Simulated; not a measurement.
# C2SiAsH3, a composed functional: a self-consistent calculation at fixed positions

Program: an electronic-structure code (development build), plane waves with its own PAW datasets. The system is an isolated atom, molecule or cluster in a periodic box.

## Input

Lengths are in Å, energies in eV and positions fractional. Keys for the starting density, mixing and convergence are left out.

```yaml
crystal:
  lattice:
    - [11.253506, 0.0, 0.0]
    - [0.0, 10.81236, 0.0]
    - [0.0, 0.0, 14.306801]
  atoms:
    - { symbol: C, position: [0.425538961, 0.5527275, 0.43693494] }
    - { symbol: Si, position: [0.470278619, 0.574170992, 0.53536834] }
    - { symbol: C, position: [0.528489154, 0.601715819, 0.656154783], spin: -1.0 }
    - { symbol: As, position: [0.373404937, 0.521860823, 0.314720106], spin: 1.0 }
    - { symbol: H, position: [0.626595063, 0.600947512, 0.657427578] }
    - { symbol: H, position: [0.496351748, 0.534798845, 0.702772197] }
    - { symbol: H, position: [0.427534563, 0.398284181, 0.297227803] }
kpoints:
  mp_grid: { grid: [1, 1, 1], shift: [0.0, 0.0, 0.0] }
magnetization:
  spin_polarized: true
scf:
  occupations: { method: fermi_dirac }
hamiltonian:
  pseudopotentials: { kind: paw }
  xc: { exchange: r2scan, correlation: pbesol }
basis:
  ecutwfc: 500
```

## Result

- Free energy: -6057.3053 eV per cell, -865.3293 eV per atom (its zero depends on the PAW datasets)
- Energy extrapolated to zero smearing: -6057.2884 eV per cell
- Valence electrons: 30
- k-points at the start of the run: 1
- Spin: collinear
- Total spin moment of the cell: about 0.0 μB

Electrons near each atom are the smooth valence density's integral over a sphere (radii in Å: C 1.06, Si 1.40, As 1.40, H 0.66). The spheres may overlap, only waves up to 11 Å⁻¹ are summed, and the values aren't ionic charges. The spin moments are the program's own, from other spheres that don't overlap.

| Atom | Electrons | Spin moment, μB |
|---|---|---|
| C 1 | 4.04 | -0.21 |
| Si 2 | 4.27 | 0.04 |
| C 3 | 4.12 | -0.12 |
| As 4 | 14.29 | 0.05 |
| H 5 | 0.85 | 0.01 |
| H 6 | 0.92 | 0.00 |
| H 7 | 0.72 | -0.03 |

Long-wave Fourier components of the smooth valence density, as its integral over the cell times exp(-iG·r), in electrons:

| h k l | d, Å | Re | Im |
|---|---|---|---|
| 0 0 1 | 14.307 | -16.4 | -10.2 |
| 1 0 0 | 11.254 | -23.4 | -11.9 |
| 0 1 0 | 10.812 | -26.7 | 7.38 |
| 1 0 1 | 8.845 | 1.95 | 11.7 |
| 1 0 -1 | 8.845 | 24.6 | -0.38 |
| 0 1 1 | 8.626 | 13.3 | 5.63 |
| 0 1 -1 | 8.626 | 15.5 | -15.2 |
| 1 1 0 | 7.797 | 21.9 | 5.19 |
| 1 -1 0 | 7.797 | 19.5 | 17.5 |
| 0 0 2 | 7.153 | -7.29 | 7.23 |
| 1 1 1 | 6.846 | -0.40 | -9.38 |
| 1 1 -1 | 6.846 | -24.3 | 6.92 |
| 1 -1 1 | 6.846 | -1.64 | -14.0 |
| 1 -1 -1 | 6.846 | -19.9 | -4.87 |

This state isn't known to be the ground state.
